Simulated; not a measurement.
# Si2CeAg2, PBE: a self-consistent calculation at fixed positions

Program: an electronic-structure code (development build), plane waves with its own PAW datasets. The cell is strained, with displaced atoms. It was generated, and needn't be a real material.

## Input

Lengths are in Å, energies in eV and positions fractional. Keys for the starting density, mixing and convergence are left out.

```yaml
crystal:
  lattice:
    - [0.06869, 4.405168, -0.015524]
    - [4.368482, 0.06869, 0.027235]
    - [2.184469, 2.256375, -5.453363]
  atoms:
    - { symbol: Si, position: [0.369688, 0.349158, 0.241026] }
    - { symbol: Si, position: [0.628171, 0.623811, 0.735892] }
    - { symbol: Ce, position: [0.06021, 0.006804, 0.987656] }
    - { symbol: Ag, position: [0.725108, 0.219465, 0.494795] }
    - { symbol: Ag, position: [0.233883, 0.754097, 0.503325] }
kpoints:
  mp_grid: { grid: [5, 5, 4], shift: [0.5, 0.0, 0.5] }
magnetization:
  spin_polarized: true
scf:
  occupations: { method: fermi_dirac }
hamiltonian:
  pseudopotentials: { kind: paw }
  xc: pbe
basis:
  ecutwfc: 420
```

## Result

- Free energy: -23029.6680 eV per cell, -4605.9336 eV per atom (its zero depends on the PAW datasets)
- Energy extrapolated to zero smearing: -23029.5547 eV per cell
- Valence electrons: 58
- k-points at the start of the run: 50
- Spin: collinear
- Total spin moment of the cell: about 0.9 μB

Electrons near each atom are the smooth valence density's integral over a sphere (radii in Å: Si 1.40, Ce 1.40, Ag 1.40). The spheres may overlap, only waves up to 11 Å⁻¹ are summed, and the values aren't ionic charges. The spin moments are the program's own, from other spheres that don't overlap.

| Atom | Electrons | Spin moment, μB |
|---|---|---|
| Si 1 | 3.26 | 0.00 |
| Si 2 | 3.33 | 0.00 |
| Ce 3 | 9.24 | 0.86 |
| Ag 4 | 18.25 | 0.00 |
| Ag 5 | 18.25 | 0.00 |

Long-wave Fourier components of the smooth valence density, as the integral over the cell of the density times exp(-iG·r), in electrons:

| h k l | d, Å | Re | Im |
|---|---|---|---|
| 0 0 1 | 5.459 | -24.6 | 0.47 |
| 1 0 1 | 4.094 | 5.25 | -2.09 |
| 1 0 0 | 4.073 | 2.71 | -2.70 |
| 0 1 0 | 4.072 | 7.44 | -0.26 |
| 0 1 1 | 4.037 | -0.24 | -0.61 |
| 1 1 1 | 3.150 | -18.2 | -6.84 |
| 1 -1 0 | 3.053 | -18.9 | -2.88 |
| 1 0 2 | 2.815 | 3.24 | -1.00 |
| 0 1 -1 | 2.813 | 3.39 | -0.63 |
| 1 0 -1 | 2.795 | 4.84 | -1.85 |
| 0 1 2 | 2.778 | 8.82 | 1.05 |
| 1 1 0 | 2.733 | 26.0 | 3.32 |
| 0 0 2 | 2.729 | 25.5 | 0.62 |
| 1 1 2 | 2.724 | 26.1 | 4.14 |

This state isn't known to be the ground state. An open f shell has many self-consistent states, and a run often ends in a higher one.
